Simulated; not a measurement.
# CrS2Li, HSE06: a self-consistent calculation at fixed positions

Program: an electronic-structure code (development build), plane waves with its own PAW datasets. The cell is a known structure type with other elements put in, at an estimated volume. It was generated, and needn't be a real material.

## Input

Lengths are in Å, energies in eV and positions fractional. Keys for the starting density, mixing and convergence are left out.

```yaml
crystal:
  lattice:
    - [3.354176, 0.0, 0.0]
    - [-1.677088, 2.904804, 0.0]
    - [0.0, 0.0, 5.60906]
  atoms:
    - { symbol: Cr, position: [0.0, 0.0, 0.0], spin: 3.0 }
    - { symbol: S, position: [0.3333, 0.6667, 0.25], spin: 0.0 }
    - { symbol: S, position: [0.6667, 0.3333, 0.75], spin: 0.0 }
    - { symbol: Li, position: [0.0, 0.0, 0.5], spin: 0.0 }
kpoints:
  mp_grid: { grid: [6, 6, 3], shift: [0, 0, 0] }
magnetization:
  spin_polarized: true
scf:
  occupations: { method: fermi_dirac }
hamiltonian:
  pseudopotentials: { kind: paw }
  xc: hse06
basis:
  ecutwfc: 420
```

## Result

- Free energy: -5391.1977 eV per cell, -1347.7994 eV per atom (its zero depends on the PAW datasets)
- Energy extrapolated to zero smearing: -5391.1977 eV per cell
- Valence electrons: 29
- k-points at the start of the run: 34
- Spin: collinear
- Total spin moment of the cell: about 3.0 μB

Electrons near each atom are the smooth valence density's integral over a sphere (radii in Å: Cr 1.40, S 1.32, Li 1.40). The spheres may overlap, only waves up to 11 Å⁻¹ are summed, and the values aren't ionic charges. The spin moments are the program's own, from other spheres that don't overlap.

| Atom | Electrons | Spin moment, μB |
|---|---|---|
| Cr 1 | 13.50 | 2.79 |
| S 2 | 5.57 | -0.05 |
| S 3 | 5.57 | -0.05 |
| Li 4 | 3.35 | 0.00 |

Long-wave Fourier components of the smooth valence density, as its integral over the cell times exp(-iG·r), in electrons:

| h k l | d, Å | Re | Im |
|---|---|---|---|
| 0 0 1 | 5.609 | 9.69 | 0.00 |
| 0 1 0 | 2.905 | 8.46 | 0.00 |
| 1 0 0 | 2.905 | 8.46 | 0.00 |
| 1 -1 0 | 2.905 | 8.45 | 0.00 |
| 0 0 2 | 2.804 | 5.98 | 0.00 |
| 0 1 1 | 2.579 | 10.0 | 0.00 |
| 0 1 -1 | 2.579 | 3.23 | 0.00 |
| 1 0 1 | 2.579 | 3.23 | 0.00 |
| 1 0 -1 | 2.579 | 10.0 | 0.00 |
| 1 -1 1 | 2.579 | 10.0 | 0.00 |
| 1 -1 -1 | 2.579 | 3.23 | 0.00 |
| 0 1 2 | 2.018 | 8.99 | 0.00 |
| 0 1 -2 | 2.018 | 8.96 | 0.00 |
| 1 0 2 | 2.018 | 8.96 | 0.00 |

This state isn't known to be the ground state. A hybrid can settle in a wrong state on a partly filled d or f shell, so these values are doubtful.
